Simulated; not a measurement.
# Sb2Au2Yb2, a composed functional: a self-consistent calculation at fixed positions

Program: an electronic-structure code (development build), plane waves with its own PAW datasets. The cell is a known structure type with other elements put in, at an estimated volume. It was generated, and needn't be a real material.

## Input

Lengths are in Å, energies in eV and positions fractional. Keys for the starting density, mixing and convergence are left out.

```yaml
crystal:
  lattice:
    - [-2.34626, 3.747506, 4.040455]
    - [4.69252, 0.0, 0.0]
    - [2.34626, 3.747506, -4.040455]
  atoms:
    - { symbol: Sb, position: [0.656, 0.341, 0.974] }
    - { symbol: Sb, position: [0.026, 0.341, 0.344] }
    - { symbol: Au, position: [0.2275, 0.0057, 0.2161] }
    - { symbol: Au, position: [0.7839, 0.0057, 0.7725] }
    - { symbol: Yb, position: [0.6371, 0.6371, 0.3629] }
    - { symbol: Yb, position: [0.2077, 0.7077, 0.7923] }
kpoints:
  mp_grid: { grid: [2, 3, 2], shift: [0, 0, 0] }
magnetization:
  spin_polarized: false
scf:
  occupations: { method: fermi_dirac }
hamiltonian:
  pseudopotentials: { kind: paw }
  xc:
    exchange: pbe
    correlation: pbe
    exx: { coeff: 0.389, omega: 0.201 }
basis:
  ecutwfc: 420
```

## Result

The hybrid ran on the mesh above. Its free energy and density were then corrected to a 4×5×4 mesh, by adding the change that a PBE run showed between the two meshes.

- Free energy: -66880.9560 eV per cell, -11146.8260 eV per atom (its zero depends on the PAW datasets)
- Valence electrons: 116
- k-points at the start of the run: 6
- Spin: not polarised

Electrons near each atom are the smooth valence density's integral over a sphere (radii in Å: Sb 1.40, Au 1.40, Yb 1.40). The spheres may overlap, only waves up to 11 Å⁻¹ are summed, and the values aren't ionic charges.

| Atom | Electrons |
|---|---|
| Sb 1 | 13.27 |
| Sb 2 | 13.27 |
| Au 3 | 17.96 |
| Au 4 | 17.96 |
| Yb 5 | 22.13 |
| Yb 6 | 22.09 |

Long-wave Fourier components of the smooth valence density, as the integral over the cell of the density times exp(-iG·r), in electrons:

| h k l | d, Å | Re | Im |
|---|---|---|---|
| 0 0 1 | 5.495 | 2.94 | -3.78 |
| 1 0 0 | 5.495 | 2.94 | 3.78 |
| 0 1 0 | 4.058 | -0.27 | 13.4 |
| 1 -1 -1 | 4.058 | -0.26 | 13.4 |
| 1 0 -1 | 4.040 | 0.50 | -10.7 |
| 0 1 1 | 3.977 | -3.52 | 0.00 |
| 1 -1 0 | 3.977 | -3.52 | 0.00 |
| 1 0 1 | 3.748 | -3.10 | 0.00 |
| 0 1 -1 | 2.834 | 18.0 | -14.1 |
| 1 1 0 | 2.834 | 18.0 | -14.1 |
| 1 -1 -2 | 2.834 | 18.0 | -14.1 |
| 2 -1 -1 | 2.834 | 18.0 | -14.1 |
| 0 1 2 | 2.753 | -28.5 | -37.3 |
| 1 1 1 | 2.753 | -28.5 | 37.3 |

This state isn't known to be the ground state.
